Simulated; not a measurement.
# Ir2P, r2SCAN: a self-consistent calculation at fixed positions

Program: an electronic-structure code (development build), plane waves with its own PAW datasets. The cell matches entry 1539075 of the Crystallography Open Database, at 1.026 times its volume per atom.

## Input

Lengths are in Å, energies in eV and positions fractional. Keys for the starting density, mixing and convergence are left out.

```yaml
crystal:
  lattice:
    - [0.0, 2.795455, 2.795455]
    - [2.795455, 0.0, 2.795455]
    - [2.795455, 2.795455, 0.0]
  atoms:
    - { symbol: Ir, position: [0.25, 0.25, 0.25] }
    - { symbol: Ir, position: [0.75, 0.75, 0.75] }
    - { symbol: P, position: [0.0, 0.0, 0.0] }
kpoints:
  mp_grid: { grid: [6, 6, 6], shift: [0.0, 0.0, 0.0] }
magnetization:
  spin_polarized: false
scf:
  occupations: { method: gaussian, width: 0.0986 }
  lower_state_search: "off"
hamiltonian:
  pseudopotentials: { kind: paw }
  xc: r2scan
basis:
  ecutwfc: 500
```

## Result

- Free energy: -24657.9941 eV per cell, -8219.3314 eV per atom (its zero depends on the PAW datasets)
- Energy extrapolated to zero smearing: -24657.9887 eV per cell
- Valence electrons: 39
- k-points at the start of the run: 16
- Spin: not polarised

Electrons near each atom are the smooth valence density's integral over a sphere (radii in Å: Ir 1.40, P 1.39). The spheres may overlap, only waves up to 11 Å⁻¹ are summed, and the values aren't ionic charges.

| Atom | Electrons |
|---|---|
| Ir 1 | 16.31 |
| Ir 2 | 16.31 |
| P 3 | 5.60 |

Long-wave Fourier components of the smooth valence density, as its integral over the cell times exp(-iG·r), in electrons:

| h k l | d, Å | Re | Im |
|---|---|---|---|
| 1 1 1 | 3.228 | 1.98 | 0.00 |
| 0 1 0 | 3.228 | 1.98 | 0.00 |
| 1 0 0 | 3.228 | 1.98 | 0.00 |
| 0 0 1 | 3.228 | 1.98 | 0.00 |
| 0 1 1 | 2.796 | -17.1 | 0.00 |
| 1 0 1 | 2.796 | -17.1 | 0.00 |
| 1 1 0 | 2.796 | -17.1 | 0.00 |
| 1 1 2 | 1.977 | 11.4 | 0.00 |
| 1 -1 0 | 1.977 | 11.4 | 0.00 |
| 1 2 1 | 1.977 | 11.4 | 0.00 |
| 2 1 1 | 1.977 | 11.4 | 0.00 |
| 0 1 -1 | 1.977 | 11.4 | 0.00 |
| 1 0 -1 | 1.977 | 11.4 | 0.00 |
| 0 2 1 | 1.686 | -0.19 | 0.00 |

This state isn't known to be the ground state.
